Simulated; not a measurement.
# Mn2Cr4O8, PBE +U: a self-consistent calculation at fixed positions

Program: an electronic-structure code (development build), plane waves with its own PAW datasets. The cell is a known structure type with other elements put in, at an estimated volume. It was generated, and needn't be a real material.

## Input

Lengths are in Å, energies in eV and positions fractional. Keys for the starting density, mixing and convergence are left out.

```yaml
crystal:
  lattice:
    - [0.0, 4.18258908, 4.18258908]
    - [4.18258908, 0.0, 4.18258908]
    - [4.18258908, 4.18258908, 0.0]
  atoms:
    - { symbol: Mn, position: [0.125, 0.125, 0.125], spin: 4.5 }
    - { symbol: Mn, position: [0.875, 0.875, 0.875], spin: 4.5 }
    - { symbol: Cr, position: [0.5, 0.5, 0.5], spin: 3.0 }
    - { symbol: Cr, position: [0.0, 0.5, 0.5], spin: 3.0 }
    - { symbol: Cr, position: [0.5, 0.5, 0.0], spin: 3.0 }
    - { symbol: Cr, position: [0.5, 0.0, 0.5], spin: 3.0 }
    - { symbol: O, position: [0.2665, 0.2665, 0.2665], spin: 0.0 }
    - { symbol: O, position: [0.2995, 0.7335, 0.7335], spin: 0.0 }
    - { symbol: O, position: [0.2665, 0.2665, 0.7005], spin: 0.0 }
    - { symbol: O, position: [0.7335, 0.2995, 0.7335], spin: 0.0 }
    - { symbol: O, position: [0.7005, 0.2665, 0.2665], spin: 0.0 }
    - { symbol: O, position: [0.7335, 0.7335, 0.7335], spin: 0.0 }
    - { symbol: O, position: [0.2665, 0.7005, 0.2665], spin: 0.0 }
    - { symbol: O, position: [0.7335, 0.7335, 0.2995], spin: 0.0 }
kpoints:
  mp_grid: { grid: [4, 4, 4], shift: [0.0, 0.0, 0.0] }
magnetization:
  spin_polarized: true
scf:
  occupations: { method: fermi_dirac }
hamiltonian:
  pseudopotentials: { kind: paw }
  xc: pbe
  hubbard:
    projectors: all-electron-ortho-atomic
    sites:
      - { species: Cr, l: d, u_eff: 1.42 }
      - { species: Mn, l: d, u_eff: 4.32 }
basis:
  ecutwfc: 420
```

## Result

- Free energy: -25848.8332 eV per cell, -1846.3452 eV per atom (its zero depends on the PAW datasets)
- Energy extrapolated to zero smearing: -25848.8332 eV per cell
- Valence electrons: 134
- k-points at the start of the run: 8
- Spin: collinear
- Total spin moment of the cell: about -2.0 μB

Electrons near each atom are the smooth valence density's integral over a sphere (radii in Å: Mn 1.40, Cr 1.40, O 0.95). The spheres may overlap, only waves up to 11 Å⁻¹ are summed, and the values aren't ionic charges. The spin moments are the program's own, from other spheres that don't overlap.

| Atom | Electrons | Spin moment, μB |
|---|---|---|
| Mn 1 | 14.30 | 4.02 |
| Mn 2 | 14.30 | 4.02 |
| Cr 3 | 14.35 | -2.37 |
| Cr 4 | 14.35 | -2.37 |
| Cr 5 | 14.35 | -2.37 |
| Cr 6 | 14.35 | -2.37 |
| O 7 | 5.81 | 0.01 |
| O 8 | 5.81 | 0.01 |
| O 9 | 5.81 | 0.01 |
| O 10 | 5.81 | 0.01 |
| O 11 | 5.81 | 0.01 |
| O 12 | 5.81 | 0.01 |
| O 13 | 5.81 | 0.01 |
| O 14 | 5.81 | 0.01 |

Long-wave Fourier components of the smooth valence density, as its integral over the cell times exp(-iG·r), in electrons:

| h k l | d, Å | Re | Im |
|---|---|---|---|
| 0 0 1 | 4.830 | -12.1 | 0.00 |
| 0 1 0 | 4.830 | -12.1 | 0.00 |
| 1 0 0 | 4.830 | -12.1 | 0.00 |
| 1 1 1 | 4.830 | 12.1 | 0.00 |
| 0 1 -1 | 2.958 | 22.0 | 0.00 |
| 1 0 -1 | 2.958 | 22.0 | 0.00 |
| 1 1 2 | 2.958 | -22.0 | 0.00 |
| 1 2 1 | 2.958 | -22.0 | 0.00 |
| 1 -1 0 | 2.958 | 22.0 | 0.00 |
| 2 1 1 | 2.958 | -22.0 | 0.00 |
| 0 1 2 | 2.522 | -27.9 | 0.00 |
| 0 2 1 | 2.522 | -27.9 | 0.00 |
| 1 0 2 | 2.522 | -27.9 | 0.00 |
| 1 1 -1 | 2.522 | 27.9 | 0.00 |

This state isn't known to be the ground state.
